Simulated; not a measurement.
# O5NdHfCo2, r2SCAN: a self-consistent calculation at fixed positions

Program: an electronic-structure code (development build), plane waves with its own PAW datasets. The cell is a known structure type with other elements put in, at an estimated volume. It was generated, and needn't be a real material.

## Input

Lengths are in Å, energies in eV and positions fractional. Keys for the starting density, mixing and convergence are left out.

```yaml
crystal:
  lattice:
    - [3.81122, 0.0, 0.0]
    - [0.0, 3.781868, 0.0]
    - [0.0, 0.0, 7.248129]
  atoms:
    - { symbol: O, position: [0.0, 0.0, 0.5] }
    - { symbol: O, position: [0.5, 0.0, 0.1971] }
    - { symbol: O, position: [0.5, 0.0, 0.8029] }
    - { symbol: O, position: [0.0, 0.5, 0.1982] }
    - { symbol: O, position: [0.0, 0.5, 0.8018] }
    - { symbol: Nd, position: [0.5, 0.5, 0.0] }
    - { symbol: Hf, position: [0.5, 0.5, 0.5] }
    - { symbol: Co, position: [0.0, 0.0, 0.2456] }
    - { symbol: Co, position: [0.0, 0.0, 0.7544] }
kpoints:
  mp_grid: { grid: [5, 5, 3], shift: [0.0, 0.5, 0.5] }
magnetization:
  spin_polarized: false
scf:
  occupations: { method: fermi_dirac, width: 0.0309 }
  lower_state_search: standard
hamiltonian:
  pseudopotentials: { kind: paw }
  xc: r2scan
basis:
  ecutwfc: 500
```

## Result

- Free energy: -36183.2826 eV per cell, -4020.3647 eV per atom (its zero depends on the PAW datasets)
- Energy extrapolated to zero smearing: -36183.2638 eV per cell
- Valence electrons: 104
- k-points at the start of the run: 38 (the crystal's symmetry wasn't imposed)
- Spin: not polarised

Electrons near each atom are the smooth valence density's integral over a sphere (radii in Å: O 0.95, Nd 1.40, Hf 1.40, Co 1.39). The spheres may overlap, only waves up to 11 Å⁻¹ are summed, and the values aren't ionic charges.

| Atom | Electrons |
|---|---|
| O 1 | 5.70 |
| O 2 | 5.74 |
| O 3 | 5.74 |
| O 4 | 5.74 |
| O 5 | 5.74 |
| Nd 6 | 11.70 |
| Hf 7 | 23.42 |
| Co 8 | 17.70 |
| Co 9 | 17.70 |

Long-wave Fourier components of the smooth valence density, as its integral over the cell times exp(-iG·r), in electrons:

| h k l | d, Å | Re | Im |
|---|---|---|---|
| 0 0 1 | 7.248 | -9.16 | 0.00 |
| 1 0 0 | 3.811 | 4.74 | 0.00 |
| 0 1 0 | 3.782 | 4.77 | 0.00 |
| 0 0 2 | 3.624 | -10.7 | 0.00 |
| 1 0 1 | 3.373 | 6.84 | 0.00 |
| 1 0 -1 | 3.373 | 6.84 | 0.00 |
| 0 1 1 | 3.353 | 6.96 | 0.00 |
| 0 1 -1 | 3.353 | 6.96 | 0.00 |
| 1 1 0 | 2.684 | 32.7 | 0.00 |
| 1 -1 0 | 2.684 | 32.7 | 0.00 |
| 1 0 2 | 2.626 | -40.4 | 0.00 |
| 1 0 -2 | 2.626 | -40.4 | 0.00 |
| 0 1 2 | 2.617 | -40.2 | 0.00 |
| 0 1 -2 | 2.617 | -40.2 | 0.00 |

This state isn't known to be the ground state.
